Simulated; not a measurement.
# As4Nd2Ni4, PBEsol: a self-consistent calculation at fixed positions

Program: an electronic-structure code (development build), plane waves with its own PAW datasets. The cell matches entry 1540174 of the Crystallography Open Database, at 0.971 times its volume per atom.

## Input

Lengths are in Å, energies in eV and positions fractional. Keys for the starting density, mixing and convergence are left out.

```yaml
crystal:
  lattice:
    - [4.007515, 0.0, 0.0]
    - [0.0, 4.007515, 0.0]
    - [0.0, 0.0, 9.763801]
  atoms:
    - { symbol: As, position: [0.75, 0.25, 0.5] }
    - { symbol: As, position: [0.25, 0.75, 0.5] }
    - { symbol: As, position: [0.25, 0.25, 0.8764] }
    - { symbol: As, position: [0.75, 0.75, 0.1236] }
    - { symbol: Nd, position: [0.25, 0.25, 0.2423] }
    - { symbol: Nd, position: [0.75, 0.75, 0.7577] }
    - { symbol: Ni, position: [0.75, 0.25, 0.0] }
    - { symbol: Ni, position: [0.25, 0.75, 0.0] }
    - { symbol: Ni, position: [0.25, 0.25, 0.6261] }
    - { symbol: Ni, position: [0.75, 0.75, 0.3739] }
kpoints:
  mp_grid: { grid: [5, 5, 2], shift: [0.5, 0.5, 0.5] }
magnetization:
  spin_polarized: false
scf:
  occupations: { method: cold, width: 0.0306 }
  lower_state_search: "off"
hamiltonian:
  pseudopotentials: { kind: paw }
  xc: pbesol
basis:
  ecutwfc: 420
```

## Result

- Free energy: -56948.2775 eV per cell, -5694.8277 eV per atom (its zero depends on the PAW datasets)
- Energy extrapolated to zero smearing: -56948.2705 eV per cell
- Valence electrons: 160
- k-points at the start of the run: 6
- Spin: not polarised

Electrons near each atom are the smooth valence density's integral over a sphere (radii in Å: As 1.40, Nd 1.40, Ni 1.38). The spheres may overlap, only waves up to 11 Å⁻¹ are summed, and the values aren't ionic charges.

| Atom | Electrons |
|---|---|
| As 1 | 14.38 |
| As 2 | 14.38 |
| As 3 | 14.48 |
| As 4 | 14.48 |
| Nd 5 | 11.63 |
| Nd 6 | 11.63 |
| Ni 7 | 18.02 |
| Ni 8 | 18.02 |
| Ni 9 | 18.11 |
| Ni 10 | 18.11 |

Long-wave Fourier components of the smooth valence density, as its integral over the cell times exp(-iG·r), in electrons:

| h k l | d, Å | Re | Im |
|---|---|---|---|
| 0 0 1 | 9.764 | 3.47 | 0.00 |
| 0 0 2 | 4.882 | 37.1 | 0.00 |
| 0 1 1 | 3.707 | 20.7 | 0.00 |
| 0 1 -1 | 3.707 | -20.7 | 0.00 |
| 1 0 1 | 3.707 | 20.7 | 0.00 |
| 1 0 -1 | 3.707 | -20.7 | 0.00 |
| 0 0 3 | 3.255 | 10.9 | 0.00 |
| 0 1 2 | 3.098 | -8.52 | 0.00 |
| 0 1 -2 | 3.098 | 8.52 | 0.00 |
| 1 0 2 | 3.098 | -8.52 | 0.00 |
| 1 0 -2 | 3.098 | 8.52 | 0.00 |
| 1 1 0 | 2.834 | -12.0 | 0.00 |
| 1 -1 0 | 2.834 | 12.0 | 0.00 |
| 1 1 1 | 2.721 | 11.4 | 0.00 |

This state isn't known to be the ground state.
